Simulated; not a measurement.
# BiO2, a composed functional: a self-consistent calculation at fixed positions

Program: an electronic-structure code (development build), plane waves with its own PAW datasets. The cell is a known structure type with other elements put in, at an estimated volume. It was generated, and needn't be a real material.

## Input

Lengths are in Å, energies in eV and positions fractional. Keys for the starting density, mixing and convergence are left out.

```yaml
crystal:
  lattice:
    - [0.0, 2.952442, 2.952442]
    - [2.952442, 0.0, 2.952442]
    - [2.952442, 2.952442, 0.0]
  atoms:
    - { symbol: Bi, position: [0.0, 0.0, 0.0] }
    - { symbol: O, position: [0.25, 0.25, 0.25] }
    - { symbol: O, position: [0.75, 0.75, 0.75] }
kpoints:
  mp_grid: { grid: [3, 3, 3], shift: [0, 0, 0] }
magnetization:
  spin_polarized: false
scf:
  occupations: { method: gaussian, width: 0.0177 }
hamiltonian:
  pseudopotentials: { kind: paw }
  xc:
    exchange: pbe
    correlation: pbe
    exx: { coeff: 0.444, omega: 0.172 }
basis:
  ecutwfc: 420
```

## Result

The hybrid ran on the mesh above. Its free energy and density were then corrected to a 5×5×5 mesh, by adding the change that a PBE run showed between the two meshes.

- Free energy: -13532.0435 eV per cell, -4510.6812 eV per atom (its zero depends on the PAW datasets)
- Valence electrons: 27
- k-points at the start of the run: 4
- Spin: not polarised

Electrons near each atom are the smooth valence density's integral over a sphere (radii in Å: Bi 1.40, O 0.95). The spheres may overlap, only waves up to 11 Å⁻¹ are summed, and the values aren't ionic charges.

| Atom | Electrons |
|---|---|
| Bi 1 | 12.24 |
| O 2 | 5.50 |
| O 3 | 5.50 |

Long-wave Fourier components of the smooth valence density, as its integral over the cell times exp(-iG·r), in electrons:

| h k l | d, Å | Re | Im |
|---|---|---|---|
| 0 0 1 | 3.409 | 8.75 | 0.00 |
| 0 1 0 | 3.409 | 8.75 | 0.00 |
| 1 0 0 | 3.409 | 8.75 | 0.00 |
| 1 1 1 | 3.409 | 8.75 | 0.00 |
| 0 1 1 | 2.952 | -1.28 | 0.00 |
| 1 0 1 | 2.952 | -1.28 | 0.00 |
| 1 1 0 | 2.952 | -1.28 | 0.00 |
| 1 2 1 | 2.088 | 11.1 | 0.00 |
| 2 1 1 | 2.088 | 11.1 | 0.00 |
| 0 1 -1 | 2.088 | 11.1 | 0.00 |
| 1 0 -1 | 2.088 | 11.1 | 0.00 |
| 1 1 2 | 2.088 | 11.1 | 0.00 |
| 1 -1 0 | 2.088 | 11.1 | 0.00 |
| 0 1 2 | 1.780 | 3.56 | 0.00 |

This state isn't known to be the ground state.
